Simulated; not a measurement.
# CoMn, PBEsol: a self-consistent calculation at fixed positions

Program: an electronic-structure code (development build), plane waves with its own PAW datasets. The cell is a known structure type with other elements put in, at an estimated volume, with no exact symmetry. It was generated, and needn't be a real material.

## Input

Lengths are in Å, energies in eV and positions fractional. Keys for the starting density, mixing and convergence are left out.

```yaml
crystal:
  lattice:
    - [3.49570761, 1.94666166, 1.75067801]
    - [1.69355307, 3.70325842, 1.73638831]
    - [1.75256847, 1.86344132, 3.51990999]
  atoms:
    - { symbol: Co, position: [0.004473483, 0.014533951, 0.98708687], spin: 2.74, spin_axis: [0.0, 0.0, 1.0] }
    - { symbol: Mn, position: [0.539097315, 0.485350504, 0.488137347], spin: 4.11, spin_axis: [0.86603, 0.0, 0.5] }
kpoints:
  mp_grid: { grid: [8, 8, 8], shift: [0.0, 0.0, 0.5] }
magnetization:
  noncollinear: true
  spin_orbit: false
scf:
  occupations: { method: fermi_dirac }
hamiltonian:
  pseudopotentials: { kind: paw }
  xc: pbesol
basis:
  ecutwfc: 420
```

## Result

The moments were held by a constraint that the input above leaves out: spin_locking {"lock_directions": true}.

- Free energy: -8961.4646 eV per cell, -4480.7323 eV per atom (its zero depends on the PAW datasets)
- Energy extrapolated to zero smearing: -8961.4067 eV per cell
- Valence electrons: 32
- k-points at the start of the run: 256
- Spin: spinor wavefunctions
- Total spin moment of the cell: about (0.6, 0.0, 1.0) μB

Electrons near each atom are the smooth valence density's integral over a sphere (radii in Å: Co 1.39, Mn 1.40). The spheres may overlap, only waves up to 11 Å⁻¹ are summed, and the values aren't ionic charges. The spin moments are the program's own, under a smooth weight round each atom that overlaps its neighbours', so an atom can show some of a neighbour's spin and they needn't add up to the total.

| Atom | Electrons | Spin moment (x, y, z), μB |
|---|---|---|
| Co 1 | 17.03 | 0.01, 0.00, 0.68 |
| Mn 2 | 14.98 | 0.57, 0.00, 0.33 |

Long-wave Fourier components of the smooth valence density, as its integral over the cell times exp(-iG·r), in electrons:

| h k l | d, Å | Re | Im |
|---|---|---|---|
| 1 1 1 | 4.131 | 2.18 | 0.42 |
| 0 1 0 | 2.190 | 2.14 | -1.68 |
| 0 0 1 | 2.145 | 2.13 | 0.23 |
| 1 0 0 | 2.114 | 2.37 | 1.63 |
| 1 1 0 | 2.076 | 17.3 | -2.34 |
| 1 0 1 | 2.067 | 17.3 | -0.79 |
| 2 2 2 | 2.066 | 17.3 | -1.95 |
| 0 1 1 | 2.032 | 17.0 | 1.15 |
| 1 2 1 | 1.825 | 15.4 | -1.04 |
| 1 1 2 | 1.768 | 14.9 | 0.33 |
| 2 1 1 | 1.761 | 14.5 | -2.61 |
| 2 2 1 | 1.658 | 2.02 | 0.13 |
| 2 1 2 | 1.629 | 2.12 | 1.55 |
| 1 2 2 | 1.627 | 1.96 | -0.87 |
